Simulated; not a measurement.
# Sn2Zr6, r2SCANh: a self-consistent calculation at fixed positions

Program: an electronic-structure code (development build), plane waves with its own PAW datasets. The cell is strained, with displaced atoms. It was generated, and needn't be a real material.

## Input

Lengths are in Å, energies in eV and positions fractional. Keys for the starting density, mixing and convergence are left out.

```yaml
crystal:
  lattice:
    - [5.732548, 0.031608, 0.019309]
    - [0.031608, 5.728373, 0.022296]
    - [0.019309, 0.022296, 5.650787]
  atoms:
    - { symbol: Sn, position: [0.033398, 0.968891, 0.025421] }
    - { symbol: Sn, position: [0.472272, 0.46145, 0.490048] }
    - { symbol: Zr, position: [0.228325, 0.05277, 0.51622] }
    - { symbol: Zr, position: [0.491908, 0.748784, 0.00537] }
    - { symbol: Zr, position: [0.729015, 0.001422, 0.500118] }
    - { symbol: Zr, position: [0.46335, 0.265058, 0.010199] }
    - { symbol: Zr, position: [0.951395, 0.526811, 0.709899] }
    - { symbol: Zr, position: [0.960363, 0.478899, 0.219114] }
kpoints:
  mp_grid: { grid: [2, 2, 2], shift: [0, 0, 0] }
magnetization:
  spin_polarized: false
scf:
  occupations: { method: fermi_dirac }
hamiltonian:
  pseudopotentials: { kind: paw }
  xc: r2scanh
basis:
  ecutwfc: 500
```

## Result

The hybrid ran on the mesh above. Its free energy and density were then corrected to a 3×3×3 mesh, by adding the change that an r2SCAN run showed between the two meshes.

- Free energy: -37247.4165 eV per cell, -4655.9271 eV per atom (its zero depends on the PAW datasets)
- Valence electrons: 100
- k-points at the start of the run: 8
- Spin: not polarised

Electrons near each atom are the smooth valence density's integral over a sphere (radii in Å: Sn 1.40, Zr 1.40). The spheres may overlap, only waves up to 11 Å⁻¹ are summed, and the values aren't ionic charges.

| Atom | Electrons |
|---|---|
| Sn 1 | 12.43 |
| Sn 2 | 12.48 |
| Zr 3 | 10.08 |
| Zr 4 | 10.01 |
| Zr 5 | 9.99 |
| Zr 6 | 10.06 |
| Zr 7 | 10.03 |
| Zr 8 | 10.05 |

Long-wave Fourier components of the smooth valence density, as its integral over the cell times exp(-iG·r), in electrons:

| h k l | d, Å | Re | Im |
|---|---|---|---|
| 1 0 0 | 5.732 | -0.51 | -1.92 |
| 0 1 0 | 5.728 | -1.19 | -3.44 |
| 0 0 1 | 5.651 | -0.63 | -2.72 |
| 1 1 0 | 4.074 | 1.06 | -0.04 |
| 0 1 1 | 4.038 | 1.83 | 6.56 |
| 1 0 1 | 4.038 | 3.59 | -3.13 |
| 1 -1 0 | 4.030 | 9.26 | -8.13 |
| 1 0 -1 | 4.011 | 3.99 | -2.48 |
| 0 1 -1 | 4.007 | 6.07 | 6.56 |
| 1 1 1 | 3.321 | 2.24 | -6.51 |
| 1 1 -1 | 3.289 | 3.13 | -1.75 |
| 1 -1 -1 | 3.282 | -2.71 | -1.71 |
| 1 -1 1 | 3.280 | 1.13 | -3.50 |
| 2 0 0 | 2.866 | 24.0 | 5.56 |

This state isn't known to be the ground state.
